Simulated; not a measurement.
# Mo4S8Ga, r2SCAN: a self-consistent calculation at fixed positions

Program: an electronic-structure code (development build), plane waves with its own PAW datasets. The cell is a slab in vacuum. It was generated, and needn't be a real material.

## Input

Lengths are in Å, energies in eV and positions fractional. Keys for the starting density, mixing and convergence are left out.

```yaml
crystal:
  lattice:
    - [6.963325, 0.0, 0.0]
    - [-0.056043, 6.986623, 0.0]
    - [0.0, 0.0, 19.97440206]
  atoms:
    - { symbol: Mo, position: [0.536767, 0.2322, 0.44851594] }
    - { symbol: Mo, position: [0.761896, 0.437303, 0.54877821] }
    - { symbol: Mo, position: [0.953917, 0.240244, 0.43767184] }
    - { symbol: Mo, position: [0.740798, 0.009726, 0.55780116] }
    - { symbol: S, position: [0.029808, 0.233794, 0.56551776] }
    - { symbol: S, position: [0.752404, 0.975632, 0.43707255] }
    - { symbol: S, position: [0.47514, 0.23918, 0.56398548] }
    - { symbol: S, position: [0.764077, 0.517749, 0.43698632] }
    - { symbol: S, position: [0.500676, 0.768421, 0.56595149] }
    - { symbol: S, position: [0.253469, 0.49335, 0.42554465] }
    - { symbol: S, position: [0.985465, 0.725868, 0.57445535] }
    - { symbol: S, position: [0.251818, 0.015182, 0.43491339] }
    - { symbol: Ga, position: [0.275767, 0.731669, 0.50480164] }
kpoints:
  mp_grid: { grid: [3, 3, 1], shift: [0.5, 0.5, 0.0] }
magnetization:
  spin_polarized: false
scf:
  occupations: { method: fermi_dirac, width: 0.0228 }
  lower_state_search: "off"
hamiltonian:
  pseudopotentials: { kind: paw }
  xc: r2scan
efield:
  axis: 3
  dipole_correction: true
  amplitude: -0.206
basis:
  ecutwfc: 500
```

## Result

- Free energy: -30912.1273 eV per cell, -2377.8559 eV per atom (its zero depends on the PAW datasets)
- Energy extrapolated to zero smearing: -30912.1103 eV per cell
- Valence electrons: 117
- k-points at the start of the run: 5
- Spin: not polarised

Electrons near each atom are the smooth valence density's integral over a sphere (radii in Å: Mo 1.40, S 1.32, Ga 1.40). The spheres may overlap, only waves up to 11 Å⁻¹ are summed, and the values aren't ionic charges.

| Atom | Electrons |
|---|---|
| Mo 1 | 12.62 |
| Mo 2 | 12.64 |
| Mo 3 | 12.58 |
| Mo 4 | 12.56 |
| S 5 | 5.32 |
| S 6 | 5.54 |
| S 7 | 5.45 |
| S 8 | 5.48 |
| S 9 | 5.62 |
| S 10 | 5.27 |
| S 11 | 5.29 |
| S 12 | 5.33 |
| Ga 13 | 12.41 |

Long-wave Fourier components of the smooth valence density, as the integral over the cell of the density times exp(-iG·r), in electrons:

| h k l | d, Å | Re | Im |
|---|---|---|---|
| 0 0 1 | 19.974 | -108 | 0.02 |
| 0 0 2 | 9.987 | 82.4 | -0.13 |
| 0 1 0 | 6.987 | 2.30 | -17.2 |
| 1 0 0 | 6.963 | -1.57 | 17.5 |
| 0 0 3 | 6.658 | -48.8 | 0.41 |
| 0 1 1 | 6.595 | -9.04 | 16.2 |
| 0 1 -1 | 6.595 | 5.09 | 14.8 |
| 1 0 1 | 6.575 | -3.30 | -16.3 |
| 1 0 -1 | 6.575 | 7.24 | -15.3 |
| 0 1 2 | 5.725 | 13.6 | -11.5 |
| 0 1 -2 | 5.725 | -11.5 | -9.47 |
| 1 0 2 | 5.712 | 6.39 | 12.1 |
| 1 0 -2 | 5.712 | -12.4 | 10.3 |
| 0 0 4 | 4.994 | 15.4 | -0.92 |

This state isn't known to be the ground state.
